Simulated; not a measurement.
# NdNi2In, PBE: a self-consistent calculation at fixed positions

Program: an electronic-structure code (development build), plane waves with its own PAW datasets. The cell is a known structure type with other elements put in, then strained and with its atoms displaced. It was generated, and needn't be a real material.

## Input

Lengths are in Å, energies in eV and positions fractional. Keys for the starting density, mixing and convergence are left out.

```yaml
crystal:
  lattice:
    - [0.002984, 3.162813, 3.156153]
    - [3.204085, -0.041699, 3.200835]
    - [3.339627, 3.343038, -0.177241]
  atoms:
    - { symbol: Nd, position: [0.47043, 0.496228, 0.498862] }
    - { symbol: Ni, position: [0.234305, 0.21612, 0.274598] }
    - { symbol: Ni, position: [0.757325, 0.759034, 0.742273] }
    - { symbol: In, position: [0.007397, 0.003554, 0.005584] }
kpoints:
  mp_grid: { grid: [5, 5, 5], shift: [0.0, 0.0, 0.0] }
magnetization:
  spin_polarized: true
scf:
  occupations: { method: fermi_dirac }
hamiltonian:
  pseudopotentials: { kind: paw }
  xc: pbe
basis:
  ecutwfc: 420
```

## Result

- Free energy: -24609.0836 eV per cell, -6152.2709 eV per atom (its zero depends on the PAW datasets)
- Energy extrapolated to zero smearing: -24608.9822 eV per cell
- Valence electrons: 63
- k-points at the start of the run: 63
- Spin: collinear
- Total spin moment of the cell: about 3.0 μB

Electrons near each atom are the smooth valence density's integral over a sphere (radii in Å: Nd 1.40, Ni 1.38, In 1.40). The spheres may overlap, only waves up to 11 Å⁻¹ are summed, and the values aren't ionic charges. The spin moments are the program's own, from other spheres that don't overlap.

| Atom | Electrons | Spin moment, μB |
|---|---|---|
| Nd 1 | 11.79 | 2.98 |
| Ni 2 | 17.59 | -0.09 |
| Ni 3 | 17.57 | -0.09 |
| In 4 | 11.60 | 0.01 |

Long-wave Fourier components of the smooth valence density, as its integral over the cell times exp(-iG·r), in electrons:

| h k l | d, Å | Re | Im |
|---|---|---|---|
| 0 0 1 | 3.966 | -2.60 | -0.23 |
| 0 1 0 | 3.754 | 4.62 | -0.08 |
| 1 1 1 | 3.690 | -2.37 | -2.86 |
| 1 0 0 | 3.686 | 2.92 | -1.88 |
| 0 1 1 | 3.266 | -13.0 | -0.96 |
| 1 0 1 | 3.266 | -13.1 | 1.49 |
| 1 1 0 | 3.260 | -12.4 | -1.94 |
| 0 1 -1 | 2.388 | 33.6 | 3.20 |
| 1 1 2 | 2.357 | 33.9 | 0.16 |
| 1 0 -1 | 2.353 | 33.5 | 2.58 |
| 1 -1 0 | 2.264 | 32.6 | -0.66 |
| 1 2 1 | 2.264 | 31.8 | 3.19 |
| 2 1 1 | 2.234 | 31.5 | 2.51 |
| 1 0 2 | 2.037 | 4.34 | -1.45 |

This state isn't known to be the ground state. An open f shell has many self-consistent states, and a run often ends in a higher one.
